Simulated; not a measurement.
# HBr, Hartree-Fock: a self-consistent calculation at fixed positions

Program: an electronic-structure code (development build), plane waves with its own PAW datasets. The cell is a known structure type with other elements put in, then strained and with its atoms displaced. It was generated, and needn't be a real material.

## Input

Lengths are in Å, energies in eV and positions fractional. Keys for the starting density, mixing and convergence are left out.

```yaml
crystal:
  lattice:
    - [0.058427, 2.837939, 2.787996]
    - [2.954087, -0.032574, 2.878996]
    - [2.944163, 2.919016, -0.02265]
  atoms:
    - { symbol: H, position: [0.0086, 0.992225, 0.942812] }
    - { symbol: Br, position: [0.524666, 0.48897, 0.446272] }
kpoints:
  mp_grid: { grid: [3, 3, 3], shift: [0, 0, 0] }
magnetization:
  spin_polarized: false
scf:
  occupations: { method: fermi_dirac }
hamiltonian:
  pseudopotentials: { kind: paw }
  xc: hf
basis:
  ecutwfc: 420
```

## Result

The hybrid ran on the mesh above. Its free energy and density were then corrected to a 6×5×5 mesh, by adding the change that a PBE run showed between the two meshes.

- Free energy: -2755.2898 eV per cell, -1377.6449 eV per atom (its zero depends on the PAW datasets)
- Valence electrons: 8
- k-points at the start of the run: 14
- Spin: not polarised

Electrons near each atom are the smooth valence density's integral over a sphere (radii in Å: H 0.66, Br 1.40). The spheres may overlap, only waves up to 11 Å⁻¹ are summed, and the values aren't ionic charges.

| Atom | Electrons |
|---|---|
| H 1 | 0.15 |
| Br 2 | 5.96 |

Long-wave Fourier components of the smooth valence density, as its integral over the cell times exp(-iG·r), in electrons:

| h k l | d, Å | Re | Im |
|---|---|---|---|
| 0 1 0 | 3.384 | -3.19 | -0.23 |
| 0 0 1 | 3.368 | -3.00 | -1.04 |
| 1 1 1 | 3.332 | -3.04 | -0.73 |
| 1 0 0 | 3.243 | -2.94 | 0.51 |
| 0 1 1 | 2.919 | 2.62 | 1.13 |
| 1 0 1 | 2.893 | 2.75 | 0.55 |
| 1 1 0 | 2.842 | 2.70 | -0.20 |
| 1 1 2 | 2.073 | 0.77 | 0.54 |
| 0 1 -1 | 2.069 | 0.91 | -0.25 |
| 1 2 1 | 2.062 | 0.87 | 0.31 |
| 1 -1 0 | 2.037 | 0.84 | -0.17 |
| 1 0 -1 | 2.012 | 0.72 | -0.37 |
| 2 1 1 | 1.988 | 0.74 | 0.10 |
| 1 2 2 | 1.768 | -0.14 | -0.09 |

A later search on this cell and these settings reached a state 13 meV per atom lower, so the state above isn't the ground state.
